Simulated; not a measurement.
# Sr2S2Cu2Bi2, a composed functional: a self-consistent calculation at fixed positions

Program: an electronic-structure code (development build), plane waves with its own PAW datasets. The cell is a known structure type with other elements put in, then strained and with its atoms displaced. It was generated, and needn't be a real material.

## Input

Lengths are in Å, energies in eV and positions fractional. Keys for the starting density, mixing and convergence are left out.

```yaml
crystal:
  lattice:
    - [4.404428, 0.003424, -0.001065]
    - [0.003424, 4.399925, 0.009534]
    - [-0.00233, 0.020868, 9.532473]
  atoms:
    - { symbol: Sr, position: [0.254364, 0.251233, 0.165818] }
    - { symbol: Sr, position: [0.786484, 0.744821, 0.835923] }
    - { symbol: S, position: [0.235926, 0.258154, 0.667868] }
    - { symbol: S, position: [0.723109, 0.748787, 0.330617] }
    - { symbol: Cu, position: [0.218772, 0.755079, 0.00099] }
    - { symbol: Cu, position: [0.763246, 0.219201, 0.991301] }
    - { symbol: Bi, position: [0.249029, 0.776969, 0.501881] }
    - { symbol: Bi, position: [0.748182, 0.261999, 0.490387] }
kpoints:
  mp_grid: { grid: [4, 4, 2], shift: [0.0, 0.0, 0.0] }
magnetization:
  spin_polarized: false
scf:
  occupations: { method: fermi_dirac, width: 0.0302 }
  lower_state_search: "off"
hamiltonian:
  pseudopotentials: { kind: paw }
  xc:
    exchange: { pbe: { weight: 1.0, kappa: 1.277, mu: 0.1378 } }
    correlation: lyp
basis:
  ecutwfc: 420
```

## Result

- Free energy: -46427.8122 eV per cell, -5803.4765 eV per atom (its zero depends on the PAW datasets)
- Energy extrapolated to zero smearing: -46427.8011 eV per cell
- Valence electrons: 100
- k-points at the start of the run: 20
- Spin: not polarised

Electrons near each atom are the smooth valence density's integral over a sphere (radii in Å: Sr 1.40, S 1.32, Cu 1.40, Bi 1.40). The spheres may overlap, only waves up to 11 Å⁻¹ are summed, and the values aren't ionic charges.

| Atom | Electrons |
|---|---|
| Sr 1 | 8.17 |
| Sr 2 | 8.24 |
| S 3 | 5.35 |
| S 4 | 5.38 |
| Cu 5 | 18.53 |
| Cu 6 | 18.51 |
| Bi 7 | 12.95 |
| Bi 8 | 12.95 |

Long-wave Fourier components of the smooth valence density, as its integral over the cell times exp(-iG·r), in electrons:

| h k l | d, Å | Re | Im |
|---|---|---|---|
| 0 0 1 | 9.532 | 13.0 | 0.15 |
| 0 0 2 | 4.766 | 45.1 | 2.77 |
| 1 0 0 | 4.404 | 5.57 | 0.03 |
| 0 1 0 | 4.400 | 4.24 | 0.15 |
| 0 1 1 | 4.002 | -0.93 | 0.46 |
| 1 0 -1 | 3.999 | 9.38 | -1.98 |
| 1 0 1 | 3.998 | 1.32 | 2.54 |
| 0 1 -1 | 3.988 | 6.23 | 0.56 |
| 0 1 2 | 3.240 | -6.44 | 0.61 |
| 1 0 -2 | 3.236 | 20.6 | -0.39 |
| 1 0 2 | 3.234 | -12.9 | 0.81 |
| 0 1 -2 | 3.226 | 15.1 | 0.13 |
| 0 0 3 | 3.178 | 9.08 | 1.18 |
| 1 1 0 | 3.115 | 30.3 | 2.65 |

This state isn't known to be the ground state.
